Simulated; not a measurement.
# Cu2ZnSnS4, PBEsol: a self-consistent calculation at fixed positions

Program: an electronic-structure code (development build), plane waves with its own PAW datasets. The cell is strained, with displaced atoms. It was generated, and needn't be a real material.

## Input

Lengths are in Å, energies in eV and positions fractional. Keys for the starting density, mixing and convergence are left out.

```yaml
crystal:
  lattice:
    - [-0.042951, 5.274826, -0.008058]
    - [5.36123, -0.042951, -0.04956]
    - [2.708614, 2.623981, -5.281265]
  atoms:
    - { symbol: Cu, position: [0.003217, 0.056792, 0.994968], spin: 1, spin_axis: [-0.9741, -0.14934, -0.16981] }
    - { symbol: Cu, position: [0.701833, 0.187199, 0.55322], spin: 1, spin_axis: [0.6185, 0.67889, -0.39569] }
    - { symbol: Zn, position: [0.277838, 0.776603, 0.481049] }
    - { symbol: Sn, position: [0.510876, 0.529475, 0.980033] }
    - { symbol: S, position: [0.378538, 0.917248, 0.757263] }
    - { symbol: S, position: [0.104758, 0.13853, 0.274765] }
    - { symbol: S, position: [0.894858, 0.335221, 0.762184] }
    - { symbol: S, position: [0.691854, 0.68913, 0.18882] }
kpoints:
  mp_grid: { grid: [4, 4, 4], shift: [0.5, 0.0, 0.0] }
magnetization:
  noncollinear: true
  spin_orbit: false
scf:
  occupations: { method: fermi_dirac }
hamiltonian:
  pseudopotentials: { kind: paw }
  xc: pbesol
basis:
  ecutwfc: 420
```

## Result

- Free energy: -25948.8056 eV per cell, -3243.6007 eV per atom (its zero depends on the PAW datasets)
- Energy extrapolated to zero smearing: -25948.8047 eV per cell
- Valence electrons: 88
- k-points at the start of the run: 32
- Spin: spinor wavefunctions, with every site's spin moment under 0.01 μB

Electrons near each atom are the smooth valence density's integral over a sphere (radii in Å: Cu 1.40, Zn 1.40, Sn 1.40, S 1.32). The spheres may overlap, only waves up to 11 Å⁻¹ are summed, and the values aren't ionic charges.

| Atom | Electrons |
|---|---|
| Cu 1 | 19.55 |
| Cu 2 | 19.35 |
| Zn 3 | 11.32 |
| Sn 4 | 12.54 |
| S 5 | 6.20 |
| S 6 | 5.50 |
| S 7 | 5.77 |
| S 8 | 5.56 |

Long-wave Fourier components of the smooth valence density, as its integral over the cell times exp(-iG·r), in electrons:

| h k l | d, Å | Re | Im |
|---|---|---|---|
| 0 0 1 | 5.252 | 3.37 | 6.73 |
| 0 1 1 | 4.811 | 4.69 | 4.13 |
| 0 1 0 | 4.739 | 16.1 | -10.3 |
| 1 0 1 | 4.720 | 6.61 | -6.79 |
| 1 0 0 | 4.707 | 1.47 | 7.59 |
| 1 -1 0 | 3.790 | -0.50 | 9.05 |
| 1 1 1 | 3.729 | 0.53 | -9.24 |
| 1 -1 -1 | 3.089 | 45.3 | 17.3 |
| 1 1 2 | 3.063 | 47.2 | 5.62 |
| 1 -1 1 | 3.058 | 43.9 | -8.23 |
| 1 1 0 | 3.019 | 38.2 | -10.5 |
| 0 1 2 | 2.957 | 2.05 | -8.12 |
| 1 0 2 | 2.921 | 12.9 | 5.71 |
| 1 0 -1 | 2.913 | 16.2 | -0.71 |

This state isn't known to be the ground state.
